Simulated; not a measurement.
# Sm2Cl4, PBE +U: a self-consistent calculation at fixed positions

Program: an electronic-structure code (development build), plane waves with its own PAW datasets. The cell is a known structure type with other elements put in, at an estimated volume. It was generated, and needn't be a real material.

## Input

Lengths are in Å, energies in eV and positions fractional. Keys for the starting density, mixing and convergence are left out.

```yaml
crystal:
  lattice:
    - [3.44401063, 3.44401063, 0.0]
    - [-3.44401063, 3.44401063, 0.0]
    - [0.0, 0.0, 6.88802127]
  atoms:
    - { symbol: Sm, position: [0.0, 0.0, 0.0], spin: 6.0 }
    - { symbol: Sm, position: [0.5, 0.5, 0.5], spin: 6.0 }
    - { symbol: Cl, position: [0.5, 0.0, 0.25] }
    - { symbol: Cl, position: [0.0, 0.5, 0.75] }
    - { symbol: Cl, position: [0.5, 0.0, 0.75] }
    - { symbol: Cl, position: [0.0, 0.5, 0.25] }
kpoints:
  mp_grid: { grid: [4, 4, 3], shift: [0.5, 0.5, 0.0] }
magnetization:
  spin_polarized: true
scf:
  occupations: { method: fermi_dirac }
hamiltonian:
  pseudopotentials: { kind: paw }
  xc: pbe
  hubbard:
    projectors: all-electron-ortho-atomic
    sites: [{ species: Sm, l: f, u_eff: 4.03 }]
basis:
  ecutwfc: 420
```

## Result

- Free energy: -20820.7641 eV per cell, -3470.1274 eV per atom (its zero depends on the PAW datasets)
- Energy extrapolated to zero smearing: -20820.7641 eV per cell
- Valence electrons: 60
- k-points at the start of the run: 6
- Spin: collinear
- Total spin moment of the cell: about 12.0 μB

Electrons near each atom are the smooth valence density's integral over a sphere (radii in Å: Sm 1.40, Cl 1.28). The spheres may overlap, only waves up to 11 Å⁻¹ are summed, and the values aren't ionic charges. The spin moments are the program's own, from other spheres that don't overlap.

| Atom | Electrons | Spin moment, μB |
|---|---|---|
| Sm 1 | 13.76 | 5.88 |
| Sm 2 | 13.76 | 5.88 |
| Cl 3 | 6.27 | -0.01 |
| Cl 4 | 6.27 | -0.01 |
| Cl 5 | 6.27 | -0.01 |
| Cl 6 | 6.27 | -0.01 |

Long-wave Fourier components of the smooth valence density, as the integral over the cell of the density times exp(-iG·r), in electrons:

| h k l | d, Å | Re | Im |
|---|---|---|---|
| 0 1 1 | 3.977 | 22.0 | 0.00 |
| 0 1 -1 | 3.977 | 22.0 | 0.00 |
| 1 0 1 | 3.977 | 22.0 | 0.00 |
| 1 0 -1 | 3.977 | 22.0 | 0.00 |
| 0 0 2 | 3.444 | 3.00 | 0.00 |
| 1 -1 0 | 3.444 | 3.00 | 0.00 |
| 1 1 0 | 3.444 | 3.00 | 0.00 |
| 1 1 2 | 2.435 | 24.0 | 0.00 |
| 1 1 -2 | 2.435 | 24.0 | 0.00 |
| 1 -1 2 | 2.435 | 24.0 | 0.00 |
| 1 -1 -2 | 2.435 | 24.0 | 0.00 |
| 0 2 0 | 2.435 | 24.0 | 0.00 |
| 2 0 0 | 2.435 | 24.0 | 0.00 |
| 0 1 3 | 2.077 | 11.3 | 0.00 |

This state isn't known to be the ground state. An open f shell has many self-consistent states, and a run often ends in a higher one.
